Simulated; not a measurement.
# B2Co2NdH4PtNa2, PBE: a self-consistent calculation at fixed positions

Program: an electronic-structure code (development build), plane waves with its own PAW datasets. The cell is a stack of two films. It was generated, and needn't be a real material.

## Input

Lengths are in Å, energies in eV and positions fractional. Keys for the starting density, mixing and convergence are left out.

```yaml
crystal:
  lattice:
    - [5.142922, 0.09639, 0.02075]
    - [-0.331428, -5.174583, -0.029337]
    - [0.026049, 0.034359, 6.355001]
  atoms:
    - { symbol: B, position: [0.732997, 0.566023, 0.088897] }
    - { symbol: B, position: [0.730099, 0.96537, 0.294976] }
    - { symbol: Co, position: [0.982235, 0.266778, 0.190636] }
    - { symbol: Co, position: [0.488267, 0.263487, 0.191433] }
    - { symbol: Nd, position: [0.23367, 0.766694, 0.190854] }
    - { symbol: H, position: [0.214762, 0.003769, 0.745728] }
    - { symbol: H, position: [0.999877, 0.224135, 0.507951] }
    - { symbol: H, position: [0.718303, 0.503892, 0.824348] }
    - { symbol: H, position: [0.433293, 0.795091, 0.520068] }
    - { symbol: Pt, position: [0.210207, 0.008477, 0.515415] }
    - { symbol: Na, position: [0.215877, 0.508439, 0.781385] }
    - { symbol: Na, position: [0.708438, 0.010169, 0.779627] }
kpoints:
  mp_grid: { grid: [4, 4, 3], shift: [0.5, 0.5, 0.5] }
magnetization:
  spin_polarized: false
scf:
  occupations: { method: fermi_dirac }
  lower_state_search: "off"
hamiltonian:
  pseudopotentials: { kind: paw }
  xc: pbe
basis:
  ecutwfc: 420
```

## Result

- Free energy: -33448.4619 eV per cell, -2787.3718 eV per atom (its zero depends on the PAW datasets)
- Energy extrapolated to zero smearing: -33448.1178 eV per cell
- Valence electrons: 94
- k-points at the start of the run: 24
- Spin: not polarised

Electrons near each atom are the smooth valence density's integral over a sphere (radii in Å: B 1.15, Co 1.39, Nd 1.40, H 0.66, Pt 1.40, Na 1.40). The spheres may overlap, only waves up to 11 Å⁻¹ are summed, and the values aren't ionic charges.

| Atom | Electrons |
|---|---|
| B 1 | 2.53 |
| B 2 | 2.43 |
| Co 3 | 16.73 |
| Co 4 | 16.72 |
| Nd 5 | 11.85 |
| H 6 | 0.83 |
| H 7 | 0.70 |
| H 8 | 0.57 |
| H 9 | 0.70 |
| Pt 10 | 17.60 |
| Na 11 | 8.31 |
| Na 12 | 8.28 |

Long-wave Fourier components of the smooth valence density, as its integral over the cell times exp(-iG·r), in electrons:

| h k l | d, Å | Re | Im |
|---|---|---|---|
| 0 0 1 | 6.355 | 2.86 | -24.4 |
| 0 1 0 | 5.167 | 13.7 | -19.5 |
| 1 0 0 | 5.126 | 3.92 | -20.1 |
| 0 1 -1 | 4.030 | 0.47 | -8.18 |
| 1 0 1 | 4.004 | -6.62 | 11.3 |
| 0 1 1 | 3.988 | -34.1 | -3.67 |
| 1 0 -1 | 3.976 | 0.18 | 12.0 |
| 1 -1 0 | 3.799 | -8.27 | -0.52 |
| 1 1 0 | 3.498 | 7.31 | -1.20 |
| 1 -1 1 | 3.280 | -17.5 | 13.7 |
| 1 -1 -1 | 3.242 | 5.43 | 6.57 |
| 0 0 2 | 3.177 | -26.1 | -19.8 |
| 1 1 -1 | 3.067 | 9.46 | 20.6 |
| 1 1 1 | 3.061 | -10.6 | 5.14 |

This state isn't known to be the ground state.
